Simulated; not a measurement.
# SmAs2Cu4, r2SCAN: a self-consistent calculation at fixed positions

Program: an electronic-structure code (development build), plane waves with its own PAW datasets. The cell is a known structure type with other elements put in, then strained and with its atoms displaced. It was generated, and needn't be a real material.

## Input

Lengths are in Å, energies in eV and positions fractional. Keys for the starting density, mixing and convergence are left out.

```yaml
crystal:
  lattice:
    - [2.095265, 3.691659, -0.023608]
    - [-2.076241, 3.680675, -0.048662]
    - [0.040257, -2.535051, 7.897968]
  atoms:
    - { symbol: Sm, position: [0.988719, 0.999124, 0.98127] }
    - { symbol: As, position: [0.262054, 0.213781, 0.749118] }
    - { symbol: As, position: [0.690277, 0.714594, 0.233103] }
    - { symbol: Cu, position: [0.207226, 0.143531, 0.426453] }
    - { symbol: Cu, position: [0.911797, 0.802169, 0.572015] }
    - { symbol: Cu, position: [0.494967, 0.405341, 0.317003] }
    - { symbol: Cu, position: [0.543186, 0.592171, 0.663595] }
kpoints:
  mp_grid: { grid: [5, 5, 3], shift: [0.5, 0.0, 0.5] }
magnetization:
  spin_polarized: false
scf:
  occupations: { method: methfessel_paxton, width: 0.1575 }
hamiltonian:
  pseudopotentials: { kind: paw }
  xc: r2scan
basis:
  ecutwfc: 500
```

## Result

- Free energy: -44509.5786 eV per cell, -6358.5112 eV per atom (its zero depends on the PAW datasets)
- Energy extrapolated to zero smearing: -44509.5845 eV per cell
- Valence electrons: 122
- k-points at the start of the run: 38
- Spin: not polarised

Electrons near each atom are the smooth valence density's integral over a sphere (radii in Å: Sm 1.40, As 1.40, Cu 1.40). The spheres may overlap, only waves up to 11 Å⁻¹ are summed, and the values aren't ionic charges.

| Atom | Electrons |
|---|---|
| Sm 1 | 13.70 |
| As 2 | 14.31 |
| As 3 | 14.30 |
| Cu 4 | 18.60 |
| Cu 5 | 18.58 |
| Cu 6 | 18.76 |
| Cu 7 | 18.75 |

Long-wave Fourier components of the smooth valence density, as its integral over the cell times exp(-iG·r), in electrons:

| h k l | d, Å | Re | Im |
|---|---|---|---|
| 0 0 1 | 7.872 | -33.8 | 0.56 |
| 0 0 2 | 3.936 | -11.3 | -2.12 |
| 1 1 -1 | 3.652 | 8.68 | 0.84 |
| 1 0 0 | 3.597 | -8.18 | -3.20 |
| 0 1 0 | 3.569 | -1.23 | 2.43 |
| 1 1 0 | 3.499 | -0.02 | -7.09 |
| 0 1 -1 | 3.482 | 14.0 | -6.52 |
| 1 0 -1 | 3.477 | 0.96 | -3.68 |
| 1 1 -2 | 3.155 | 4.36 | 9.20 |
| 1 0 1 | 3.099 | 13.2 | 14.7 |
| 0 1 1 | 3.060 | 1.61 | 2.34 |
| 0 1 -2 | 2.902 | -4.86 | -4.11 |
| 1 0 -2 | 2.881 | 15.7 | -1.44 |
| 1 1 1 | 2.878 | 9.81 | -0.88 |

This state isn't known to be the ground state.
